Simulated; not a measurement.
# YFe5, a composed functional: a self-consistent calculation at fixed positions

Program: an electronic-structure code (development build), plane waves with its own PAW datasets. The cell is a slab in vacuum. It was generated, and needn't be a real material.

## Input

Lengths are in Å, energies in eV and positions fractional. Keys for the starting density, mixing and convergence are left out.

```yaml
crystal:
  lattice:
    - [4.812901, 0.0, 0.0]
    - [0.014978, 3.966318, 0.0]
    - [0.0, 0.0, 13.076302]
  atoms:
    - { symbol: "Y", position: [0.426445, 0.001689, 0.270553] }
    - { symbol: Fe, position: [0.421028, 0.006307, 0.052868] }
    - { symbol: Fe, position: [0.922536, 0.989146, 0.16078] }
    - { symbol: Fe, position: [0.667142, 0.507369, 0.107726] }
    - { symbol: Fe, position: [0.166857, 0.493377, 0.107325] }
    - { symbol: Fe, position: [0.914541, 0.497666, 0.268485] }
kpoints:
  mp_grid: { grid: [4, 5, 1], shift: [0.0, 0.0, 0.0] }
magnetization:
  spin_polarized: false
scf:
  occupations: { method: cold, width: 0.0189 }
  lower_state_search: "off"
hamiltonian:
  pseudopotentials: { kind: paw }
  xc: { exchange: r2scan, correlation: pbe }
basis:
  ecutwfc: 500
```

## Result

- Free energy: -26274.3926 eV per cell, -4379.0654 eV per atom (its zero depends on the PAW datasets)
- Energy extrapolated to zero smearing: -26274.3925 eV per cell
- Valence electrons: 91
- k-points at the start of the run: 11
- Spin: not polarised

Electrons near each atom are the smooth valence density's integral over a sphere (radii in Å: Y 1.40, Fe 1.40). The spheres may overlap, only waves up to 11 Å⁻¹ are summed, and the values aren't ionic charges.

| Atom | Electrons |
|---|---|
| Y 1 | 8.84 |
| Fe 2 | 15.52 |
| Fe 3 | 15.98 |
| Fe 4 | 15.91 |
| Fe 5 | 15.90 |
| Fe 6 | 15.62 |

Long-wave Fourier components of the smooth valence density, as its integral over the cell times exp(-iG·r), in electrons:

| h k l | d, Å | Re | Im |
|---|---|---|---|
| 0 0 1 | 13.076 | 44.5 | -63.9 |
| 0 0 2 | 6.538 | -11.7 | -45.7 |
| 1 0 0 | 4.813 | 5.17 | 3.61 |
| 1 0 1 | 4.517 | 1.58 | -14.4 |
| 1 0 -1 | 4.517 | -12.3 | 8.14 |
| 0 0 3 | 4.359 | -10.9 | -17.2 |
| 0 1 0 | 3.966 | -6.42 | 0.18 |
| 1 0 2 | 3.876 | -17.9 | -13.2 |
| 1 0 -2 | 3.876 | -19.6 | -8.88 |
| 0 1 1 | 3.796 | -0.11 | 7.27 |
| 0 1 -1 | 3.796 | -0.83 | -7.15 |
| 0 1 2 | 3.391 | 5.57 | 3.36 |
| 0 1 -2 | 3.391 | 4.45 | -4.36 |
| 0 0 4 | 3.269 | -10.4 | -20.5 |

This state isn't known to be the ground state.
